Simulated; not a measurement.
# TlWO6Sr2, r2SCAN: a self-consistent calculation at fixed positions

Program: an electronic-structure code (development build), plane waves with its own PAW datasets. The cell is a known structure type with other elements put in, at an estimated volume. It was generated, and needn't be a real material.

## Input

Lengths are in Å, energies in eV and positions fractional. Keys for the starting density, mixing and convergence are left out.

```yaml
crystal:
  lattice:
    - [0.0, 4.15592, 4.15592]
    - [4.15592, 0.0, 4.15592]
    - [4.15592, 4.15592, 0.0]
  atoms:
    - { symbol: Tl, position: [0.5, 0.5, 0.5] }
    - { symbol: W, position: [0.0, 0.0, 0.0] }
    - { symbol: O, position: [0.725, 0.275, 0.275] }
    - { symbol: O, position: [0.275, 0.725, 0.275] }
    - { symbol: O, position: [0.275, 0.725, 0.725] }
    - { symbol: O, position: [0.725, 0.275, 0.725] }
    - { symbol: O, position: [0.275, 0.275, 0.725] }
    - { symbol: O, position: [0.725, 0.725, 0.275] }
    - { symbol: Sr, position: [0.25, 0.25, 0.25] }
    - { symbol: Sr, position: [0.75, 0.75, 0.75] }
kpoints:
  mp_grid: { grid: [4, 4, 4], shift: [0.0, 0.0, 0.0] }
magnetization:
  spin_polarized: false
scf:
  occupations: { method: fermi_dirac }
  lower_state_search: "off"
hamiltonian:
  pseudopotentials: { kind: paw }
  xc: r2scan
total_charge: -2
basis:
  ecutwfc: 500
```

## Result

- Free energy: -32348.8732 eV per cell, -3234.8873 eV per atom (its zero depends on the PAW datasets)
- Energy extrapolated to zero smearing: -32348.7067 eV per cell
- Valence electrons: 85
- k-points at the start of the run: 8
- Spin: not polarised

Electrons near each atom are the smooth valence density's integral over a sphere (radii in Å: Tl 1.40, W 1.40, O 0.95, Sr 1.40). The spheres may overlap, only waves up to 11 Å⁻¹ are summed, and the values aren't ionic charges.

| Atom | Electrons |
|---|---|
| Tl 1 | 13.60 |
| W 2 | 12.30 |
| O 3 | 5.83 |
| O 4 | 5.83 |
| O 5 | 5.83 |
| O 6 | 5.83 |
| O 7 | 5.83 |
| O 8 | 5.83 |
| Sr 9 | 8.02 |
| Sr 10 | 8.02 |

Long-wave Fourier components of the smooth valence density, as its integral over the cell times exp(-iG·r), in electrons:

| h k l | d, Å | Re | Im |
|---|---|---|---|
| 0 0 1 | 4.799 | -4.32 | 0.00 |
| 0 1 0 | 4.799 | -4.32 | 0.00 |
| 1 0 0 | 4.799 | -4.32 | 0.00 |
| 1 1 1 | 4.799 | -4.32 | 0.00 |
| 0 1 1 | 4.156 | 17.4 | 0.00 |
| 1 0 1 | 4.156 | 17.4 | 0.00 |
| 1 1 0 | 4.156 | 17.4 | 0.00 |
| 0 1 -1 | 2.939 | 14.7 | 0.00 |
| 1 0 -1 | 2.939 | 14.7 | 0.00 |
| 1 1 2 | 2.939 | 14.7 | 0.00 |
| 1 2 1 | 2.939 | 14.7 | 0.00 |
| 1 -1 0 | 2.939 | 14.7 | 0.00 |
| 2 1 1 | 2.939 | 14.7 | 0.00 |
| 0 1 2 | 2.506 | 1.33 | 0.00 |

This state isn't known to be the ground state.
